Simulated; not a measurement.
# K3Sb, ωPBEh: a self-consistent calculation at fixed positions

Program: an electronic-structure code (development build), plane waves with its own PAW datasets. The cell matches entry 1539468 of the Crystallography Open Database, at 1.003 times its volume per atom.

## Input

Lengths are in Å, energies in eV and positions fractional. Keys for the starting density, mixing and convergence are left out.

```yaml
crystal:
  lattice:
    - [0.0, 4.250943, 4.250943]
    - [4.250943, 0.0, 4.250943]
    - [4.250943, 4.250943, 0.0]
  atoms:
    - { symbol: K, position: [0.5, 0.5, 0.5] }
    - { symbol: K, position: [0.75, 0.75, 0.75] }
    - { symbol: Sb, position: [0.0, 0.0, 0.0] }
    - { symbol: K, position: [0.25, 0.25, 0.25] }
kpoints:
  mp_grid: { grid: [2, 2, 2], shift: [0, 0, 0] }
magnetization:
  spin_polarized: false
scf:
  occupations: { method: fermi_dirac }
hamiltonian:
  pseudopotentials: { kind: paw }
  xc: wpbeh
basis:
  ecutwfc: 420
```

## Result

The hybrid ran on the mesh above. Its free energy and density were then corrected to a 4×4×4 mesh, by adding the change that a PBE run showed between the two meshes.

- Free energy: -11105.6302 eV per cell, -2776.4075 eV per atom (its zero depends on the PAW datasets)
- Valence electrons: 42
- k-points at the start of the run: 3
- Spin: not polarised

Electrons near each atom are the smooth valence density's integral over a sphere (radii in Å: K 1.40, Sb 1.40). The spheres may overlap, only waves up to 11 Å⁻¹ are summed, and the values aren't ionic charges.

| Atom | Electrons |
|---|---|
| K 1 | 7.81 |
| K 2 | 7.85 |
| Sb 3 | 13.06 |
| K 4 | 7.85 |

Long-wave Fourier components of the smooth valence density, as its integral over the cell times exp(-iG·r), in electrons:

| h k l | d, Å | Re | Im |
|---|---|---|---|
| 1 1 1 | 4.909 | 5.49 | 0.00 |
| 0 0 1 | 4.909 | 5.49 | 0.00 |
| 0 1 0 | 4.909 | 5.49 | 0.00 |
| 1 0 0 | 4.909 | 5.49 | 0.00 |
| 0 1 1 | 4.251 | 4.93 | 0.00 |
| 1 0 1 | 4.251 | 4.93 | 0.00 |
| 1 1 0 | 4.251 | 4.93 | 0.00 |
| 1 1 2 | 3.006 | 23.9 | 0.00 |
| 1 2 1 | 3.006 | 23.9 | 0.00 |
| 1 -1 0 | 3.006 | 23.9 | 0.00 |
| 2 1 1 | 3.006 | 23.9 | 0.00 |
| 0 1 -1 | 3.006 | 23.9 | 0.00 |
| 1 0 -1 | 3.006 | 23.9 | 0.00 |
| 0 1 2 | 2.563 | 3.20 | 0.00 |

This state isn't known to be the ground state.
